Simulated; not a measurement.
# ScRh, r2SCAN: a self-consistent calculation at fixed positions

Program: an electronic-structure code (development build), plane waves with its own PAW datasets. The system is an isolated atom, molecule or cluster in a periodic box.

## Input

Lengths are in Å, energies in eV and positions fractional. Keys for the starting density, mixing and convergence are left out.

```yaml
crystal:
  lattice:
    - [11.956793, 0.0, 0.0]
    - [0.0, 9.174549, 0.0]
    - [0.0, 0.0, 9.131874]
  atoms:
    - { symbol: Sc, position: [0.336511127, 0.538015172, 0.464044463], spin: 1.0 }
    - { symbol: Rh, position: [0.663488873, 0.461984828, 0.535955537], spin: -3.0 }
kpoints:
  mp_grid: { grid: [1, 1, 1], shift: [0.0, 0.0, 0.0] }
magnetization:
  spin_polarized: true
scf:
  occupations: { method: gaussian, width: 0.0798 }
hamiltonian:
  pseudopotentials: { kind: paw }
  xc: r2scan
basis:
  ecutwfc: 500
```

## Result

- Free energy: -8547.0431 eV per cell, -4273.5215 eV per atom (its zero depends on the PAW datasets)
- Energy extrapolated to zero smearing: -8547.0431 eV per cell
- Valence electrons: 28
- k-points at the start of the run: 1
- Spin: collinear
- Total spin moment of the cell: about -4.0 μB

Electrons near each atom are the smooth valence density's integral over a sphere (radii in Å: Sc 1.40, Rh 1.40). The spheres may overlap, only waves up to 11 Å⁻¹ are summed, and the values aren't ionic charges. The spin moments are the program's own, from other spheres that don't overlap.

| Atom | Electrons | Spin moment, μB |
|---|---|---|
| Sc 1 | 9.25 | -1.14 |
| Rh 2 | 15.61 | -2.32 |

Long-wave Fourier components of the smooth valence density, as its integral over the cell times exp(-iG·r), in electrons:

| h k l | d, Å | Re | Im |
|---|---|---|---|
| 1 0 0 | 11.957 | -14.0 | 5.35 |
| 0 1 0 | 9.175 | -25.4 | -1.48 |
| 0 0 1 | 9.132 | -25.4 | 1.40 |
| 1 1 0 | 7.279 | 17.8 | -4.33 |
| 1 -1 0 | 7.279 | 7.69 | -5.80 |
| 1 0 1 | 7.257 | 7.99 | -5.78 |
| 1 0 -1 | 7.257 | 17.6 | -4.39 |
| 0 1 1 | 6.472 | 24.5 | 0.08 |
| 0 1 -1 | 6.472 | 21.9 | 2.71 |
| 2 0 0 | 5.978 | -11.0 | -5.18 |
| 1 1 1 | 5.692 | -12.6 | 5.01 |
| 1 1 -1 | 5.692 | -20.0 | 3.16 |
| 1 -1 1 | 5.692 | -2.02 | 5.85 |
| 1 -1 -1 | 5.692 | -12.1 | 5.09 |

This state isn't known to be the ground state.
